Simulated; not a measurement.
# S2LaRb, r2SCAN: a self-consistent calculation at fixed positions

Program: an electronic-structure code (development build), plane waves with its own PAW datasets. The cell is a known structure type with other elements put in, at an estimated volume. It was generated, and needn't be a real material.

## Input

Lengths are in Å, energies in eV and positions fractional. Keys for the starting density, mixing and convergence are left out.

```yaml
crystal:
  lattice:
    - [2.150384, 3.724572, 0.0]
    - [-2.150384, 3.724572, 0.0]
    - [-2.150384, 1.241521, 7.729807]
  atoms:
    - { symbol: S, position: [0.2345, 0.531, 0.7035] }
    - { symbol: S, position: [0.7655, 0.469, 0.2965] }
    - { symbol: La, position: [0.5, 0.0, 0.5] }
    - { symbol: Rb, position: [0.0, 0.0, 0.0] }
kpoints:
  mp_grid: { grid: [5, 5, 3], shift: [0.0, 0.5, 0.0] }
magnetization:
  spin_polarized: false
scf:
  occupations: { method: fermi_dirac }
  lower_state_search: "off"
hamiltonian:
  pseudopotentials: { kind: paw }
  xc: r2scan
basis:
  ecutwfc: 500
```

## Result

- Free energy: -11363.0294 eV per cell, -2840.7573 eV per atom (its zero depends on the PAW datasets)
- Energy extrapolated to zero smearing: -11363.0294 eV per cell
- Valence electrons: 32
- k-points at the start of the run: 24
- Spin: not polarised

Electrons near each atom are the smooth valence density's integral over a sphere (radii in Å: S 1.32, La 1.40, Rb 1.40). The spheres may overlap, only waves up to 11 Å⁻¹ are summed, and the values aren't ionic charges.

| Atom | Electrons |
|---|---|
| S 1 | 5.36 |
| S 2 | 5.36 |
| La 3 | 8.10 |
| Rb 4 | 7.47 |

Long-wave Fourier components of the smooth valence density, as its integral over the cell times exp(-iG·r), in electrons:

| h k l | d, Å | Re | Im |
|---|---|---|---|
| 0 0 1 | 7.730 | -4.50 | 0.00 |
| 0 0 2 | 3.865 | 4.67 | 0.00 |
| 1 1 0 | 3.677 | 0.66 | 0.00 |
| 0 1 1 | 3.677 | 0.66 | 0.00 |
| 1 0 0 | 3.677 | 0.66 | 0.00 |
| 1 1 1 | 3.546 | 3.30 | 0.00 |
| 0 1 0 | 3.546 | 3.30 | 0.00 |
| 1 0 -1 | 3.546 | 3.30 | 0.00 |
| 1 1 -1 | 3.134 | 14.1 | 0.00 |
| 0 1 2 | 3.134 | 14.1 | 0.00 |
| 1 0 1 | 3.134 | 14.1 | 0.00 |
| 0 1 -1 | 2.904 | 2.61 | 0.00 |
| 1 1 2 | 2.904 | 2.61 | 0.00 |
| 1 0 -2 | 2.904 | 2.61 | 0.00 |

This state isn't known to be the ground state.
